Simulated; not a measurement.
# C2H4Cl2F2, PBE: a self-consistent calculation at fixed positions

Program: an electronic-structure code (development build), plane waves with its own PAW datasets. The cell is strained, with displaced atoms. It was generated, and needn't be a real material.

## Input

Lengths are in Å, energies in eV and positions fractional. Keys for the starting density, mixing and convergence are left out.

```yaml
crystal:
  lattice:
    - [6.888361, -0.004804, 0.02171]
    - [-0.002944, 4.282169, -0.016882]
    - [-1.581209, -0.018299, 4.854783]
  atoms:
    - { symbol: C, position: [0.187134, 0.857874, 0.33006] }
    - { symbol: C, position: [0.81065, 0.378263, 0.63829] }
    - { symbol: H, position: [0.145977, 0.605978, 0.28948] }
    - { symbol: H, position: [0.850991, 0.120124, 0.71597] }
    - { symbol: H, position: [0.258637, 0.891782, 0.571607] }
    - { symbol: H, position: [0.730679, 0.394733, 0.432501] }
    - { symbol: Cl, position: [0.36127, 0.997608, 0.172647] }
    - { symbol: Cl, position: [0.63902, 0.496489, 0.831397] }
    - { symbol: F, position: [0.012554, 0.034483, 0.254193] }
    - { symbol: F, position: [0.991767, 0.536657, 0.73574] }
kpoints:
  mp_grid: { grid: [3, 4, 4], shift: [0.0, 0.5, 0.0] }
magnetization:
  spin_polarized: false
scf:
  occupations: { method: gaussian, width: 0.022 }
  lower_state_search: "off"
hamiltonian:
  pseudopotentials: { kind: paw }
  xc: pbe
basis:
  ecutwfc: 420
```

## Result

- Free energy: -4341.1834 eV per cell, -434.1183 eV per atom (its zero depends on the PAW datasets)
- Energy extrapolated to zero smearing: -4341.1834 eV per cell
- Valence electrons: 40
- k-points at the start of the run: 24
- Spin: not polarised

Electrons near each atom are the smooth valence density's integral over a sphere (radii in Å: C 1.06, H 0.66, Cl 1.28, F 0.96). The spheres may overlap, only waves up to 11 Å⁻¹ are summed, and the values aren't ionic charges.

| Atom | Electrons |
|---|---|
| C 1 | 4.66 |
| C 2 | 4.67 |
| H 3 | 0.85 |
| H 4 | 0.78 |
| H 5 | 0.78 |
| H 6 | 0.96 |
| Cl 7 | 6.38 |
| Cl 8 | 6.30 |
| F 9 | 6.82 |
| F 10 | 6.82 |

Long-wave Fourier components of the smooth valence density, as its integral over the cell times exp(-iG·r), in electrons:

| h k l | d, Å | Re | Im |
|---|---|---|---|
| 1 0 0 | 6.556 | 8.99 | -0.15 |
| 0 0 1 | 4.860 | -0.99 | -0.38 |
| 1 0 -1 | 4.645 | 7.73 | -0.20 |
| 0 1 0 | 4.282 | -0.29 | 0.27 |
| 1 -1 0 | 3.591 | -5.22 | -10.9 |
| 1 1 0 | 3.579 | 5.10 | -10.4 |
| 1 0 1 | 3.433 | -14.7 | -0.42 |
| 2 0 0 | 3.278 | 4.57 | -0.44 |
| 0 1 -1 | 3.225 | -0.42 | 18.7 |
| 2 0 -1 | 3.213 | 0.56 | -0.38 |
| 0 1 1 | 3.200 | 1.70 | -18.5 |
| 1 1 -1 | 3.156 | -1.14 | 6.76 |
| 1 -1 -1 | 3.141 | 2.35 | 6.47 |
| 1 -1 1 | 2.688 | 3.58 | -6.61 |

This state isn't known to be the ground state.
